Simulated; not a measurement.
# H2O2NiP2, r2SCAN: a self-consistent calculation at fixed positions

Program: an electronic-structure code (development build), plane waves with its own PAW datasets. The cell is a known structure type with other elements put in, at an estimated volume. It was generated, and needn't be a real material.

## Input

Lengths are in Å, energies in eV and positions fractional. Keys for the starting density, mixing and convergence are left out.

```yaml
crystal:
  lattice:
    - [2.9109732, 0.0, 0.0]
    - [-1.45548064, 2.52097623, 0.0]
    - [0.0, 0.0, 30.61056126]
  atoms:
    - { symbol: H, position: [0.66667, 0.33333, 0.38552], spin: 0.0 }
    - { symbol: O, position: [0.66667, 0.33333, 0.41882], spin: 0.0 }
    - { symbol: Ni, position: [0.0, 0.0, 0.45953], spin: 2.0 }
    - { symbol: O, position: [0.33333, 0.66667, 0.49966], spin: 0.0 }
    - { symbol: H, position: [0.33333, 0.66667, 0.53303], spin: 0.0 }
    - { symbol: P, position: [0.0, 0.0, 0.61502], spin: 0.0 }
    - { symbol: P, position: [0.66667, 0.33333, 0.61502], spin: 0.0 }
kpoints:
  mp_grid: { grid: [7, 7, 1], shift: [0.0, 0.0, 0.0] }
magnetization:
  spin_polarized: true
scf:
  occupations: { method: fermi_dirac }
hamiltonian:
  pseudopotentials: { kind: paw }
  xc: r2scan
basis:
  ecutwfc: 500
```

## Result

- Free energy: -8520.7388 eV per cell, -1217.2484 eV per atom (its zero depends on the PAW datasets)
- Energy extrapolated to zero smearing: -8520.7252 eV per cell
- Valence electrons: 42
- k-points at the start of the run: 8
- Spin: collinear
- Total spin moment of the cell: about 2.0 μB

Electrons near each atom are the smooth valence density's integral over a sphere (radii in Å: H 0.66, O 0.95, Ni 1.38, P 1.39). The spheres may overlap, only waves up to 11 Å⁻¹ are summed, and the values aren't ionic charges. The spin moments are the program's own, from other spheres that don't overlap.

| Atom | Electrons | Spin moment, μB |
|---|---|---|
| H 1 | 0.93 | 0.00 |
| O 2 | 5.82 | 0.07 |
| Ni 3 | 17.51 | 1.66 |
| O 4 | 5.83 | 0.07 |
| H 5 | 0.92 | 0.00 |
| P 6 | 7.27 | 0.00 |
| P 7 | 7.26 | 0.00 |

Long-wave Fourier components of the smooth valence density, as its integral over the cell times exp(-iG·r), in electrons:

| h k l | d, Å | Re | Im |
|---|---|---|---|
| 0 0 1 | 30.611 | -37.7 | -1.35 |
| 0 0 2 | 15.305 | 26.8 | 4.78 |
| 0 0 3 | 10.204 | -13.9 | -10.7 |
| 0 0 4 | 7.653 | 3.58 | 17.2 |
| 0 0 5 | 6.122 | 1.52 | -21.6 |
| 0 0 6 | 5.102 | -1.95 | 21.7 |
| 0 0 7 | 4.373 | 0.25 | -17.4 |
| 0 0 8 | 3.826 | 0.88 | 10.7 |
| 0 0 9 | 3.401 | -0.08 | -4.29 |
| 0 0 10 | 3.061 | -2.32 | 0.15 |
| 0 0 11 | 2.783 | 5.02 | 1.33 |
| 0 0 12 | 2.551 | -6.80 | -1.13 |
| 1 0 0 | 2.521 | 8.59 | 1.08 |
| 0 1 0 | 2.521 | 8.59 | -1.08 |

This state isn't known to be the ground state.
